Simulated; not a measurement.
# PSc, PBE: a self-consistent calculation at fixed positions

Program: an electronic-structure code (development build), plane waves with its own PAW datasets. The cell is a slab in vacuum. It was generated, and needn't be a real material.

## Input

Lengths are in Å, energies in eV and positions fractional. Keys for the starting density, mixing and convergence are left out.

```yaml
crystal:
  lattice:
    - [3.830495, 0.0, 0.0]
    - [1.952792, -3.297047, 0.0]
    - [0.0, 0.0, 17.37443068]
  atoms:
    - { symbol: P, position: [0.575693, 0.586422, 0.45074254] }
    - { symbol: Sc, position: [0.2344, 0.237148, 0.54925746] }
kpoints:
  mp_grid: { grid: [6, 6, 1], shift: [0.5, 0.5, 0.0] }
magnetization:
  spin_polarized: false
scf:
  occupations: { method: fermi_dirac }
hamiltonian:
  pseudopotentials: { kind: paw }
  xc: pbe
basis:
  ecutwfc: 420
```

## Result

- Free energy: -2890.5712 eV per cell, -1445.2856 eV per atom (its zero depends on the PAW datasets)
- Energy extrapolated to zero smearing: -2890.5259 eV per cell
- Valence electrons: 16
- k-points at the start of the run: 18
- Spin: not polarised

Electrons near each atom are the smooth valence density's integral over a sphere (radii in Å: P 1.39, Sc 1.40). The spheres may overlap, only waves up to 11 Å⁻¹ are summed, and the values aren't ionic charges.

| Atom | Electrons |
|---|---|
| P 1 | 4.10 |
| Sc 2 | 9.33 |

Long-wave Fourier components of the smooth valence density, as the integral over the cell of the density times exp(-iG·r), in electrons:

| h k l | d, Å | Re | Im |
|---|---|---|---|
| 0 0 1 | 17.374 | -14.9 | 1.71 |
| 0 0 2 | 8.687 | 11.9 | -3.13 |
| 0 0 3 | 5.792 | -7.92 | 4.13 |
| 0 0 4 | 4.344 | 3.93 | -4.70 |
| 0 0 5 | 3.475 | -0.54 | 4.82 |
| 1 1 0 | 3.329 | -5.52 | -3.06 |
| 0 1 0 | 3.297 | -1.30 | -5.58 |
| 1 0 0 | 3.296 | -1.25 | -5.70 |
| 1 1 1 | 3.269 | 5.09 | 0.58 |
| 1 1 -1 | 3.269 | 5.35 | 5.13 |
| 0 1 1 | 3.239 | 3.46 | 5.91 |
| 0 1 -1 | 3.239 | -1.08 | 4.65 |
| 1 0 1 | 3.238 | 3.38 | 6.07 |
| 1 0 -1 | 3.238 | -1.09 | 4.70 |

This state isn't known to be the ground state.
